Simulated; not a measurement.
# Br6B2, PBE: a self-consistent calculation at fixed positions

Program: an electronic-structure code (development build), plane waves with its own PAW datasets. The cell is strained, with displaced atoms. It was generated, and needn't be a real material.

## Input

Lengths are in Å, energies in eV and positions fractional. Keys for the starting density, mixing and convergence are left out.

```yaml
crystal:
  lattice:
    - [6.426701, -0.056737, -0.137753]
    - [-3.262486, 5.441593, 0.044607]
    - [-0.147602, -0.030028, 6.924467]
  atoms:
    - { symbol: Br, position: [0.334885, 0.973384, 0.234673] }
    - { symbol: Br, position: [0.330515, 0.33902, 0.772974] }
    - { symbol: Br, position: [0.981908, 0.314263, 0.261195] }
    - { symbol: Br, position: [0.650229, 0.979521, 0.759553] }
    - { symbol: Br, position: [0.659994, 0.694779, 0.251915] }
    - { symbol: Br, position: [0.9996, 0.661327, 0.741773] }
    - { symbol: B, position: [0.328594, 0.665192, 0.251314] }
    - { symbol: B, position: [0.67065, 0.330261, 0.756245] }
kpoints:
  mp_grid: { grid: [4, 4, 3], shift: [0.5, 0.0, 0.5] }
magnetization:
  spin_polarized: false
scf:
  occupations: { method: fermi_dirac }
  lower_state_search: "off"
hamiltonian:
  pseudopotentials: { kind: paw }
  xc: pbe
basis:
  ecutwfc: 420
```

## Result

- Free energy: -17012.6602 eV per cell, -2126.5825 eV per atom (its zero depends on the PAW datasets)
- Energy extrapolated to zero smearing: -17012.6602 eV per cell
- Valence electrons: 48
- k-points at the start of the run: 24
- Spin: not polarised

Electrons near each atom are the smooth valence density's integral over a sphere (radii in Å: Br 1.40, B 1.15). The spheres may overlap, only waves up to 11 Å⁻¹ are summed, and the values aren't ionic charges.

| Atom | Electrons |
|---|---|
| Br 1 | 6.14 |
| Br 2 | 5.97 |
| Br 3 | 6.00 |
| Br 4 | 5.99 |
| Br 5 | 6.07 |
| Br 6 | 6.03 |
| B 7 | 2.61 |
| B 8 | 2.34 |

Long-wave Fourier components of the smooth valence density, as its integral over the cell times exp(-iG·r), in electrons:

| h k l | d, Å | Re | Im |
|---|---|---|---|
| 0 0 1 | 6.920 | 1.05 | -0.07 |
| 1 -1 0 | 5.567 | -3.19 | 2.29 |
| 1 0 0 | 5.479 | -2.67 | 0.18 |
| 0 1 0 | 5.412 | -1.18 | 1.60 |
| 1 -1 -1 | 4.408 | -3.88 | -0.92 |
| 1 0 -1 | 4.385 | 1.27 | -0.63 |
| 0 1 -1 | 4.283 | -2.79 | 0.83 |
| 1 -1 1 | 4.271 | 4.61 | 0.43 |
| 0 1 1 | 4.244 | 3.97 | -1.73 |
| 1 0 1 | 4.212 | -3.69 | -0.81 |
| 0 0 2 | 3.460 | -23.7 | 1.10 |
| 2 -1 0 | 3.211 | -7.06 | -0.68 |
| 1 -2 0 | 3.170 | -6.48 | 0.73 |
| 1 1 0 | 3.122 | -6.54 | -0.78 |

This state isn't known to be the ground state.
